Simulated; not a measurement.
# F6ReCa, r2SCAN: a self-consistent calculation at fixed positions

Program: an electronic-structure code (development build), plane waves with its own PAW datasets. The cell is a known structure type with other elements put in, then strained and with its atoms displaced. It was generated, and needn't be a real material.

## Input

Lengths are in Å, energies in eV and positions fractional. Keys for the starting density, mixing and convergence are left out.

```yaml
crystal:
  lattice:
    - [5.102456, -0.104757, -0.084209]
    - [-2.641951, 4.539659, 0.079816]
    - [-2.65578, 1.586566, 4.702786]
  atoms:
    - { symbol: F, position: [0.380646, 0.934303, 0.228354] }
    - { symbol: F, position: [0.054716, 0.203081, 0.217741] }
    - { symbol: F, position: [0.773402, 0.593277, 0.202316] }
    - { symbol: F, position: [0.618654, 0.072983, 0.807692] }
    - { symbol: F, position: [0.886497, 0.791139, 0.747945] }
    - { symbol: F, position: [0.225623, 0.381732, 0.784419] }
    - { symbol: Re, position: [0.008274, 0.025667, 0.949053] }
    - { symbol: Ca, position: [0.528885, 0.515571, 0.481767] }
kpoints:
  mp_grid: { grid: [4, 4, 4], shift: [0.0, 0.5, 0.5] }
magnetization:
  spin_polarized: false
scf:
  occupations: { method: fermi_dirac }
  lower_state_search: "off"
hamiltonian:
  pseudopotentials: { kind: paw }
  xc: r2scan
basis:
  ecutwfc: 500
```

## Result

- Free energy: -17563.1942 eV per cell, -2195.3993 eV per atom (its zero depends on the PAW datasets)
- Energy extrapolated to zero smearing: -17563.0134 eV per cell
- Valence electrons: 67
- k-points at the start of the run: 32
- Spin: not polarised

Electrons near each atom are the smooth valence density's integral over a sphere (radii in Å: F 0.96, Re 1.40, Ca 1.40). The spheres may overlap, only waves up to 11 Å⁻¹ are summed, and the values aren't ionic charges.

| Atom | Electrons |
|---|---|
| F 1 | 6.82 |
| F 2 | 6.77 |
| F 3 | 6.77 |
| F 4 | 6.84 |
| F 5 | 6.94 |
| F 6 | 6.99 |
| Re 7 | 15.62 |
| Ca 8 | 8.59 |

Long-wave Fourier components of the smooth valence density, as its integral over the cell times exp(-iG·r), in electrons:

| h k l | d, Å | Re | Im |
|---|---|---|---|
| 0 0 1 | 4.646 | 10.8 | 2.31 |
| 1 -1 -1 | 4.338 | 8.50 | -2.55 |
| 0 1 0 | 4.249 | 8.44 | -1.98 |
| 1 0 0 | 4.135 | 6.86 | 2.77 |
| 0 1 1 | 3.798 | 17.4 | -0.16 |
| 1 0 -1 | 3.727 | 17.0 | -3.73 |
| 1 -1 0 | 3.725 | 19.1 | 1.16 |
| 1 -1 -2 | 2.807 | 12.8 | -2.43 |
| 0 1 -1 | 2.731 | 11.6 | -6.00 |
| 1 0 1 | 2.695 | 9.55 | 1.74 |
| 1 -2 -1 | 2.625 | -7.03 | -0.67 |
| 2 -1 -1 | 2.549 | 1.59 | -4.79 |
| 1 1 0 | 2.534 | -1.97 | -3.87 |
| 0 1 2 | 2.384 | 0.61 | 4.16 |

This state isn't known to be the ground state.
